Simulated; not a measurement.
# Al2Si2Na2, r2SCAN: a self-consistent calculation at fixed positions

Program: an electronic-structure code (development build), plane waves with its own PAW datasets. The cell is a crystal's, with a point defect. It was generated, and needn't be a real material.

## Input

Lengths are in Å, energies in eV and positions fractional. Keys for the starting density, mixing and convergence are left out.

```yaml
crystal:
  lattice:
    - [4.084804, 0.02193, -0.039819]
    - [0.02193, 4.14557, 0.021007]
    - [-0.071057, 0.037488, 7.532739]
  atoms:
    - { symbol: Al, position: [0.787099, 0.320283, 0.979229] }
    - { symbol: Si, position: [0.230764, 0.770729, 6.2e-05] }
    - { symbol: Al, position: [0.262722, 0.23153, 0.246327] }
    - { symbol: Si, position: [0.731506, 0.773275, 0.757189] }
    - { symbol: Na, position: [0.227052, 0.294657, 0.624726] }
    - { symbol: Na, position: [0.760353, 0.729909, 0.408653] }
kpoints:
  mp_grid: { grid: [5, 4, 3], shift: [0.5, 0.0, 0.5] }
magnetization:
  spin_polarized: false
scf:
  occupations: { method: cold, width: 0.0285 }
  lower_state_search: "off"
hamiltonian:
  pseudopotentials: { kind: paw }
  xc: r2scan
basis:
  ecutwfc: 500
```

## Result

- Free energy: -5334.7500 eV per cell, -889.1250 eV per atom (its zero depends on the PAW datasets)
- Energy extrapolated to zero smearing: -5334.7495 eV per cell
- Valence electrons: 32
- k-points at the start of the run: 31
- Spin: not polarised

Electrons near each atom are the smooth valence density's integral over a sphere (radii in Å: Al 1.40, Si 1.40, Na 1.40). The spheres may overlap, only waves up to 11 Å⁻¹ are summed, and the values aren't ionic charges.

| Atom | Electrons |
|---|---|
| Al 1 | 2.01 |
| Si 2 | 3.11 |
| Al 3 | 1.91 |
| Si 4 | 3.18 |
| Na 5 | 8.33 |
| Na 6 | 8.35 |

Long-wave Fourier components of the smooth valence density, as the integral over the cell of the density times exp(-iG·r), in electrons:

| h k l | d, Å | Re | Im |
|---|---|---|---|
| 0 0 1 | 7.531 | -7.19 | 2.62 |
| 0 1 0 | 4.145 | -2.82 | 1.88 |
| 1 0 0 | 4.084 | 1.73 | 0.05 |
| 0 0 2 | 3.766 | 2.87 | -0.31 |
| 0 1 1 | 3.647 | 8.11 | -1.10 |
| 1 0 -1 | 3.619 | -6.74 | -2.02 |
| 0 1 -1 | 3.616 | -4.20 | 0.55 |
| 1 0 1 | 3.562 | 5.39 | -1.26 |
| 1 1 0 | 2.925 | -13.2 | 0.19 |
| 1 -1 0 | 2.894 | 12.4 | 1.27 |
| 0 1 2 | 2.801 | -12.5 | 3.62 |
| 1 0 -2 | 2.795 | 12.9 | 2.03 |
| 0 1 -2 | 2.773 | 11.5 | 1.67 |
| 1 0 2 | 2.742 | -11.8 | 0.97 |

This state isn't known to be the ground state.
